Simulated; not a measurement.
# Sn5Mn2Cu4Rh3Hf3, PBE: a self-consistent calculation at fixed positions

Program: an electronic-structure code (development build), plane waves with its own PAW datasets. The cell is a stack of two films. It was generated, and needn't be a real material.

## Input

Lengths are in Å, energies in eV and positions fractional. Keys for the starting density, mixing and convergence are left out.

```yaml
crystal:
  lattice:
    - [4.355535, -0.001801, 0.046122]
    - [2.176208, 3.849341, 0.024712]
    - [0.195187, 0.008065, 18.473356]
  atoms:
    - { symbol: Sn, position: [0.596027, 0.606649, 0.166327] }
    - { symbol: Sn, position: [0.255871, 0.242094, 0.356773] }
    - { symbol: Mn, position: [0.282501, 0.26227, 0.077555] }
    - { symbol: Mn, position: [0.953319, 0.931602, 0.253563] }
    - { symbol: Cu, position: [0.928489, 0.969111, 0.117576] }
    - { symbol: Cu, position: [0.602295, 0.602325, 0.316559] }
    - { symbol: Cu, position: [0.617641, 0.630947, 0.020441] }
    - { symbol: Cu, position: [0.281111, 0.30132, 0.208896] }
    - { symbol: Rh, position: [0.982208, 0.584394, 0.550027] }
    - { symbol: Rh, position: [0.315941, 0.937275, 0.742588] }
    - { symbol: Rh, position: [0.620825, 0.272228, 0.948568] }
    - { symbol: Sn, position: [0.310676, 0.919958, 0.452555] }
    - { symbol: Sn, position: [0.64979, 0.261203, 0.648936] }
    - { symbol: Sn, position: [0.986156, 0.544018, 0.841019] }
    - { symbol: Hf, position: [0.675985, 0.226464, 0.508677] }
    - { symbol: Hf, position: [0.96473, 0.561497, 0.700701] }
    - { symbol: Hf, position: [0.322032, 0.905259, 0.896754] }
kpoints:
  mp_grid: { grid: [5, 5, 1], shift: [0.0, 0.5, 0.0] }
magnetization:
  spin_polarized: false
scf:
  occupations: { method: fermi_dirac }
  lower_state_search: "off"
hamiltonian:
  pseudopotentials: { kind: paw }
  xc: pbe
basis:
  ecutwfc: 420
```

## Result

- Free energy: -130781.7293 eV per cell, -7693.0429 eV per atom (its zero depends on the PAW datasets)
- Energy extrapolated to zero smearing: -130781.3744 eV per cell
- Valence electrons: 305
- k-points at the start of the run: 13
- Spin: not polarised

Electrons near each atom are the smooth valence density's integral over a sphere (radii in Å: Sn 1.40, Mn 1.40, Cu 1.40, Rh 1.40, Hf 1.40). The spheres may overlap, only waves up to 11 Å⁻¹ are summed, and the values aren't ionic charges.

| Atom | Electrons |
|---|---|
| Sn 1 | 12.39 |
| Sn 2 | 12.67 |
| Mn 3 | 14.29 |
| Mn 4 | 14.27 |
| Cu 5 | 18.65 |
| Cu 6 | 18.61 |
| Cu 7 | 19.05 |
| Cu 8 | 18.80 |
| Rh 9 | 16.34 |
| Rh 10 | 16.36 |
| Rh 11 | 16.53 |
| Sn 12 | 12.88 |
| Sn 13 | 12.64 |
| Sn 14 | 12.59 |
| Hf 15 | 24.35 |
| Hf 16 | 24.43 |
| Hf 17 | 24.17 |

Long-wave Fourier components of the smooth valence density, as its integral over the cell times exp(-iG·r), in electrons:

| h k l | d, Å | Re | Im |
|---|---|---|---|
| 0 0 1 | 18.470 | 13.2 | -7.74 |
| 0 0 2 | 9.235 | -2.03 | -16.0 |
| 0 0 3 | 6.157 | -7.67 | 9.75 |
| 0 0 4 | 4.618 | 17.1 | 15.5 |
| 0 1 0 | 3.850 | -11.9 | -6.03 |
| 1 0 0 | 3.792 | -12.3 | 1.77 |
| 1 1 0 | 3.789 | -8.37 | -19.3 |
| 0 1 1 | 3.770 | -3.24 | 8.00 |
| 0 1 -1 | 3.769 | 24.4 | 22.7 |
| 1 0 1 | 3.728 | -15.8 | 1.66 |
| 1 1 1 | 3.726 | 10.0 | -35.9 |
| 1 0 -1 | 3.701 | -14.0 | -31.3 |
| 1 1 -1 | 3.698 | -4.73 | -3.76 |
| 0 0 5 | 3.694 | -61.9 | 13.3 |

This state isn't known to be the ground state.
